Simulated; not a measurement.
# U2O8Mg2, PBE: a self-consistent calculation at fixed positions

Program: an electronic-structure code (development build), plane waves with its own PAW datasets. The cell matches entry 2311029 of the Crystallography Open Database, at 1.000 times its volume per atom.

## Input

Lengths are in Å, energies in eV and positions fractional. Keys for the starting density, mixing and convergence are left out.

```yaml
crystal:
  lattice:
    - [-3.26, 3.2975, 3.462]
    - [3.26, -3.2975, 3.462]
    - [3.26, 3.2975, -3.462]
  atoms:
    - { symbol: U, position: [0.2722, 0.25, 0.0222] }
    - { symbol: U, position: [0.7278, 0.75, 0.9778] }
    - { symbol: O, position: [0.272, 0.545, 0.317] }
    - { symbol: O, position: [0.728, 0.455, 0.683] }
    - { symbol: O, position: [0.728, 0.045, 0.273] }
    - { symbol: O, position: [0.272, 0.955, 0.727] }
    - { symbol: O, position: [0.188, 0.988, 0.2] }
    - { symbol: O, position: [0.288, 0.488, 0.8] }
    - { symbol: O, position: [0.812, 0.012, 0.8] }
    - { symbol: O, position: [0.712, 0.512, 0.2] }
    - { symbol: Mg, position: [0.5, 0.0, 0.5] }
    - { symbol: Mg, position: [0.0, 0.5, 0.5] }
kpoints:
  mp_grid: { grid: [4, 4, 4], shift: [0.0, 0.0, 0.0] }
magnetization:
  spin_polarized: false
scf:
  occupations: { method: methfessel_paxton, width: 0.1422 }
  lower_state_search: "off"
hamiltonian:
  pseudopotentials: { kind: paw }
  xc: pbe
basis:
  ecutwfc: 420
```

## Result

- Free energy: -36583.9214 eV per cell, -3048.6601 eV per atom (its zero depends on the PAW datasets)
- Energy extrapolated to zero smearing: -36583.9214 eV per cell
- Valence electrons: 96
- k-points at the start of the run: 18
- Spin: not polarised

Electrons near each atom are the smooth valence density's integral over a sphere (radii in Å: U 1.40, O 0.95, Mg 1.40). The spheres may overlap, only waves up to 11 Å⁻¹ are summed, and the values aren't ionic charges.

| Atom | Electrons |
|---|---|
| U 1 | 11.67 |
| U 2 | 11.67 |
| O 3 | 5.79 |
| O 4 | 5.79 |
| O 5 | 5.79 |
| O 6 | 5.79 |
| O 7 | 5.75 |
| O 8 | 5.75 |
| O 9 | 5.75 |
| O 10 | 5.75 |
| Mg 11 | 9.49 |
| Mg 12 | 9.49 |

Long-wave Fourier components of the smooth valence density, as the integral over the cell of the density times exp(-iG·r), in electrons:

| h k l | d, Å | Re | Im |
|---|---|---|---|
| 0 1 -1 | 4.775 | 3.97 | 0.00 |
| 1 0 0 | 4.775 | -3.97 | 0.00 |
| 0 0 1 | 4.637 | 2.03 | 0.00 |
| 1 -1 0 | 4.637 | 2.03 | 0.00 |
| 1 1 -1 | 3.462 | 1.66 | 0.00 |
| 1 -1 1 | 3.297 | 29.4 | 0.00 |
| 1 -1 -1 | 3.260 | 29.7 | 0.00 |
| 0 2 -1 | 2.774 | -13.0 | 0.00 |
| 1 1 0 | 2.774 | -13.0 | 0.00 |
| 1 1 -2 | 2.774 | -13.0 | 0.00 |
| 2 0 -1 | 2.774 | -13.0 | 0.00 |
| 0 1 -2 | 2.708 | 0.50 | 0.00 |
| 1 0 1 | 2.708 | -0.50 | 0.00 |
| 1 -2 1 | 2.708 | 0.50 | 0.00 |

This state isn't known to be the ground state.
